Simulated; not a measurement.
# Se6O18Pb6, PBE: a self-consistent calculation at fixed positions

Program: an electronic-structure code (development build), plane waves with its own PAW datasets. The cell is a slab in vacuum. It was generated, and needn't be a real material.

## Input

Lengths are in Å, energies in eV and positions fractional. Keys for the starting density, mixing and convergence are left out.

```yaml
crystal:
  lattice:
    - [5.438044, 0.0, 0.0]
    - [0.080564, -6.719894, 0.0]
    - [0.0, 0.0, 29.58517539]
  atoms:
    - { symbol: Se, position: [0.7414, 0.407957, 0.33180231] }
    - { symbol: Se, position: [0.75116, 0.55458, 0.48200168] }
    - { symbol: Se, position: [0.740236, 0.683799, 0.63792983] }
    - { symbol: Se, position: [0.255465, 0.696544, 0.30503904] }
    - { symbol: Se, position: [0.282866, 0.809127, 0.45983106] }
    - { symbol: Se, position: [0.221848, 0.012568, 0.59997703] }
    - { symbol: O, position: [0.043537, 0.818077, 0.2932906] }
    - { symbol: O, position: [0.036915, 0.990686, 0.44233705] }
    - { symbol: O, position: [0.032715, 0.158622, 0.58644499] }
    - { symbol: O, position: [0.516072, 0.222082, 0.3502805] }
    - { symbol: O, position: [0.567844, 0.34159, 0.49275753] }
    - { symbol: O, position: [0.549448, 0.546176, 0.64709296] }
    - { symbol: O, position: [0.932684, 0.234505, 0.35240083] }
    - { symbol: O, position: [0.997514, 0.372997, 0.49895893] }
    - { symbol: O, position: [0.98183, 0.559937, 0.64928963] }
    - { symbol: O, position: [0.440924, 0.836726, 0.28730605] }
    - { symbol: O, position: [0.481573, 0.977989, 0.43304794] }
    - { symbol: O, position: [0.456805, 0.164581, 0.58670993] }
    - { symbol: Pb, position: [0.240919, 0.364876, 0.41633427] }
    - { symbol: Pb, position: [0.226429, 0.486013, 0.56164934] }
    - { symbol: Pb, position: [0.232196, 0.643637, 0.71231142] }
    - { symbol: Pb, position: [0.778401, 0.894637, 0.37656274] }
    - { symbol: Pb, position: [0.763687, 0.073102, 0.52188621] }
    - { symbol: Pb, position: [0.761024, 0.19426, 0.66870773] }
    - { symbol: O, position: [0.192303, 0.714557, 0.37105692] }
    - { symbol: O, position: [0.225524, 0.871162, 0.51513279] }
    - { symbol: O, position: [0.271348, 0.998277, 0.66167333] }
    - { symbol: O, position: [0.723628, 0.513849, 0.42061767] }
    - { symbol: O, position: [0.73501, 0.674736, 0.57437128] }
    - { symbol: O, position: [0.750802, 0.78534, 0.71269395] }
kpoints:
  mp_grid: { grid: [4, 3, 1], shift: [0.0, 0.5, 0.0] }
magnetization:
  spin_polarized: false
scf:
  occupations: { method: fermi_dirac }
  lower_state_search: "off"
hamiltonian:
  pseudopotentials: { kind: paw }
  xc: pbe
efield:
  axis: 3
  dipole_correction: true
basis:
  ecutwfc: 420
```

## Result

- Free energy: -114434.9700 eV per cell, -3814.4990 eV per atom (its zero depends on the PAW datasets)
- Energy extrapolated to zero smearing: -114434.8408 eV per cell
- Valence electrons: 288
- k-points at the start of the run: 7
- Spin: not polarised

Electrons near each atom are the smooth valence density's integral over a sphere (radii in Å: Se 1.40, O 0.95, Pb 1.40). The spheres may overlap, only waves up to 11 Å⁻¹ are summed, and the values aren't ionic charges.

| Atom | Electrons |
|---|---|
| Se 1 | 15.67 |
| Se 2 | 15.74 |
| Se 3 | 18.28 |
| Se 4 | 18.44 |
| Se 5 | 16.15 |
| Se 6 | 17.58 |
| O 7 | 6.10 |
| O 8 | 5.58 |
| O 9 | 6.12 |
| O 10 | 5.52 |
| O 11 | 5.68 |
| O 12 | 6.23 |
| O 13 | 5.71 |
| O 14 | 5.63 |
| O 15 | 5.91 |
| O 16 | 5.98 |
| O 17 | 5.65 |
| O 18 | 5.75 |
| Pb 19 | 11.71 |
| Pb 20 | 11.78 |
| Pb 21 | 11.71 |
| Pb 22 | 11.79 |
| Pb 23 | 11.84 |
| Pb 24 | 11.66 |
| O 25 | 5.53 |
| O 26 | 5.68 |
| O 27 | 5.56 |
| O 28 | 5.56 |
| O 29 | 5.56 |
| O 30 | 5.40 |

Long-wave Fourier components of the smooth valence density, as its integral over the cell times exp(-iG·r), in electrons:

| h k l | d, Å | Re | Im |
|---|---|---|---|
| 0 0 1 | 29.585 | -202 | -0.44 |
| 0 0 2 | 14.793 | 34.5 | -0.28 |
| 0 0 3 | 9.862 | 55.7 | 1.89 |
| 0 0 4 | 7.396 | -27.6 | 0.30 |
| 0 1 0 | 6.720 | -11.4 | 32.8 |
| 0 1 1 | 6.553 | 6.40 | -7.89 |
| 0 1 -1 | 6.553 | 3.23 | -13.2 |
| 0 1 2 | 6.118 | 3.81 | -29.4 |
| 0 1 -2 | 6.118 | 8.24 | -14.6 |
| 0 0 5 | 5.917 | -28.1 | -10.9 |
| 0 1 3 | 5.553 | -1.97 | 24.6 |
| 0 1 -3 | 5.553 | -10.3 | 7.24 |
| 1 0 0 | 5.438 | 5.76 | 0.53 |
| 1 0 1 | 5.348 | -10.4 | 0.62 |

This state isn't known to be the ground state.
